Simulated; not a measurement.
# Sr2InTaO6, r2SCAN: a self-consistent calculation at fixed positions

Program: an electronic-structure code (development build), plane waves with its own PAW datasets. The cell is a slab in vacuum. It was generated, and needn't be a real material.

## Input

Lengths are in Å, energies in eV and positions fractional. Keys for the starting density, mixing and convergence are left out.

```yaml
crystal:
  lattice:
    - [5.942255, 0.0, 0.0]
    - [2.962357, -5.103166, 0.0]
    - [0.0, 0.0, 16.901126]
  atoms:
    - { symbol: Sr, position: [0.448502, 0.467754, 0.180757] }
    - { symbol: Sr, position: [0.797818, 0.793295, 0.034865] }
    - { symbol: In, position: [0.133575, 0.129999, 0.102433] }
    - { symbol: Ta, position: [0.77325, 0.799136, 0.253103] }
    - { symbol: O, position: [0.953603, 0.473383, 0.177822] }
    - { symbol: O, position: [0.298365, 0.293128, 0.035917] }
    - { symbol: O, position: [0.294769, 0.785874, 0.035045] }
    - { symbol: O, position: [0.950367, 0.963327, 0.179446] }
    - { symbol: O, position: [0.47262, 0.95035, 0.183107] }
    - { symbol: O, position: [0.791875, 0.293014, 0.037267] }
kpoints:
  mp_grid: { grid: [4, 4, 1], shift: [0.5, 0.0, 0.0] }
magnetization:
  spin_polarized: false
scf:
  occupations: { method: fermi_dirac, width: 0.1351 }
  lower_state_search: "off"
hamiltonian:
  pseudopotentials: { kind: paw }
  xc: r2scan
basis:
  ecutwfc: 500
```

## Result

- Free energy: -26075.0892 eV per cell, -2607.5089 eV per atom (its zero depends on the PAW datasets)
- Energy extrapolated to zero smearing: -26074.8601 eV per cell
- Valence electrons: 82
- k-points at the start of the run: 8
- Spin: not polarised

Electrons near each atom are the smooth valence density's integral over a sphere (radii in Å: Sr 1.40, In 1.40, Ta 1.40, O 0.95). The spheres may overlap, only waves up to 11 Å⁻¹ are summed, and the values aren't ionic charges.

| Atom | Electrons |
|---|---|
| Sr 1 | 7.91 |
| Sr 2 | 7.87 |
| In 3 | 11.82 |
| Ta 4 | 11.01 |
| O 5 | 5.61 |
| O 6 | 5.49 |
| O 7 | 5.46 |
| O 8 | 5.57 |
| O 9 | 5.66 |
| O 10 | 5.47 |

Long-wave Fourier components of the smooth valence density, as the integral over the cell of the density times exp(-iG·r), in electrons:

| h k l | d, Å | Re | Im |
|---|---|---|---|
| 0 0 1 | 16.901 | 48.6 | -51.2 |
| 0 0 2 | 8.451 | -0.97 | -42.6 |
| 0 0 3 | 5.634 | -7.53 | -9.22 |
| 1 0 0 | 5.139 | 7.01 | 3.43 |
| 1 1 0 | 5.131 | -9.39 | -3.41 |
| 0 1 0 | 5.103 | 8.39 | 3.68 |
| 1 0 1 | 4.917 | 10.6 | -9.11 |
| 1 0 -1 | 4.917 | -0.23 | -0.79 |
| 1 1 1 | 4.910 | -1.25 | 2.11 |
| 1 1 -1 | 4.910 | -0.28 | -14.7 |
| 0 1 1 | 4.885 | 10.1 | -10.3 |
| 0 1 -1 | 4.885 | -0.74 | 1.09 |
| 1 0 2 | 4.391 | -4.75 | -15.6 |
| 1 0 -2 | 4.391 | 8.00 | -4.34 |

This state isn't known to be the ground state.
